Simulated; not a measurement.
# I2Ba2H2, PBE: a self-consistent calculation at fixed positions

Program: an electronic-structure code (development build), plane waves with its own PAW datasets. The cell is strained, with displaced atoms. It was generated, and needn't be a real material.

## Input

Lengths are in Å, energies in eV and positions fractional. Keys for the starting density, mixing and convergence are left out.

```yaml
crystal:
  lattice:
    - [4.782369, -0.038935, -0.012435]
    - [-0.038935, 4.815162, -0.006925]
    - [-0.020441, -0.011384, 7.80642]
  atoms:
    - { symbol: I, position: [0.200676, 0.236233, 0.661915] }
    - { symbol: I, position: [0.713472, 0.797607, 0.342136] }
    - { symbol: Ba, position: [0.22247, 0.281784, 0.194453] }
    - { symbol: Ba, position: [0.679264, 0.760811, 0.82817] }
    - { symbol: H, position: [0.789588, 0.286636, 0.949621] }
    - { symbol: H, position: [0.213713, 0.725382, 0.970007] }
kpoints:
  mp_grid: { grid: [4, 4, 3], shift: [0.0, 0.0, 0.0] }
magnetization:
  spin_polarized: false
scf:
  occupations: { method: fermi_dirac }
  lower_state_search: "off"
hamiltonian:
  pseudopotentials: { kind: paw }
  xc: pbe
basis:
  ecutwfc: 420
```

## Result

- Free energy: -26963.5580 eV per cell, -4493.9263 eV per atom (its zero depends on the PAW datasets)
- Energy extrapolated to zero smearing: -26963.5580 eV per cell
- Valence electrons: 56
- k-points at the start of the run: 26
- Spin: not polarised

Electrons near each atom are the smooth valence density's integral over a sphere (radii in Å: I 1.40, Ba 1.40, H 0.66). The spheres may overlap, only waves up to 11 Å⁻¹ are summed, and the values aren't ionic charges.

| Atom | Electrons |
|---|---|
| I 1 | 15.14 |
| I 2 | 15.14 |
| Ba 3 | 7.31 |
| Ba 4 | 7.35 |
| H 5 | 0.62 |
| H 6 | 0.63 |

Long-wave Fourier components of the smooth valence density, as its integral over the cell times exp(-iG·r), in electrons:

| h k l | d, Å | Re | Im |
|---|---|---|---|
| 0 0 1 | 7.806 | -8.07 | 0.34 |
| 0 1 0 | 4.815 | 4.02 | -0.43 |
| 1 0 0 | 4.782 | -0.05 | -0.22 |
| 0 1 -1 | 4.103 | -14.6 | 1.80 |
| 0 1 1 | 4.093 | 8.23 | -0.15 |
| 1 0 -1 | 4.087 | -12.1 | -2.84 |
| 1 0 1 | 4.068 | 10.6 | 3.01 |
| 0 0 2 | 3.903 | -15.4 | 2.11 |
| 1 -1 0 | 3.421 | 26.5 | 11.7 |
| 1 1 0 | 3.366 | -27.7 | -4.99 |
| 1 -1 -1 | 3.135 | -11.5 | -3.16 |
| 1 -1 1 | 3.131 | -7.19 | -2.52 |
| 1 1 -1 | 3.097 | 4.09 | -0.25 |
| 1 1 1 | 3.084 | 14.7 | 2.38 |

This state isn't known to be the ground state.
